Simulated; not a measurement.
# Ba2H2Br2, a composed functional: a self-consistent calculation at fixed positions

Program: an electronic-structure code (development build), plane waves with its own PAW datasets. The cell is a known structure type with other elements put in, at an estimated volume. It was generated, and needn't be a real material.

## Input

Lengths are in Å, energies in eV and positions fractional. Keys for the starting density, mixing and convergence are left out.

```yaml
crystal:
  lattice:
    - [4.291717, 0.0, 0.0]
    - [0.0, 4.291717, 0.0]
    - [0.0, 0.0, 7.286498]
  atoms:
    - { symbol: Ba, position: [0.0, 0.5, 0.199] }
    - { symbol: Ba, position: [0.5, 0.0, 0.801] }
    - { symbol: H, position: [0.0, 0.0, 0.0] }
    - { symbol: H, position: [0.5, 0.5, 0.0] }
    - { symbol: Br, position: [0.0, 0.5, 0.66] }
    - { symbol: Br, position: [0.5, 0.0, 0.34] }
kpoints:
  mp_grid: { grid: [3, 3, 2], shift: [0, 0, 0] }
magnetization:
  spin_polarized: false
scf:
  occupations: { method: cold, width: 0.181 }
hamiltonian:
  pseudopotentials: { kind: paw }
  xc: { exchange: pbe, correlation: pbe, exx: { coeff: 0.272 } }
basis:
  ecutwfc: 420
```

## Result

The hybrid ran on the mesh above. Its free energy and density were then corrected to a 4×4×3 mesh, by adding the change that a PBE run showed between the two meshes.

- Free energy: -17518.3924 eV per cell, -2919.7321 eV per atom (its zero depends on the PAW datasets)
- Valence electrons: 36
- k-points at the start of the run: 6
- Spin: not polarised

Electrons near each atom are the smooth valence density's integral over a sphere (radii in Å: Ba 1.40, H 0.66, Br 1.40). The spheres may overlap, only waves up to 11 Å⁻¹ are summed, and the values aren't ionic charges.

| Atom | Electrons |
|---|---|
| Ba 1 | 7.38 |
| Ba 2 | 7.38 |
| H 3 | 0.66 |
| H 4 | 0.66 |
| Br 5 | 6.19 |
| Br 6 | 6.19 |

Long-wave Fourier components of the smooth valence density, as its integral over the cell times exp(-iG·r), in electrons:

| h k l | d, Å | Re | Im |
|---|---|---|---|
| 0 0 1 | 7.287 | 0.62 | 0.00 |
| 0 1 1 | 3.698 | 0.00 | 2.27 |
| 0 1 -1 | 3.698 | 0.00 | -2.27 |
| 1 0 1 | 3.698 | 0.00 | -2.27 |
| 1 0 -1 | 3.698 | 0.00 | 2.27 |
| 0 0 2 | 3.643 | -8.89 | 0.00 |
| 1 1 0 | 3.035 | -11.3 | 0.00 |
| 1 -1 0 | 3.035 | -11.3 | 0.00 |
| 1 1 1 | 2.801 | 2.43 | 0.00 |
| 1 1 -1 | 2.801 | 2.43 | 0.00 |
| 1 -1 1 | 2.801 | 2.43 | 0.00 |
| 1 -1 -1 | 2.801 | 2.43 | 0.00 |
| 0 1 2 | 2.777 | 0.00 | 7.97 |
| 0 1 -2 | 2.777 | 0.00 | -7.97 |

This state isn't known to be the ground state.
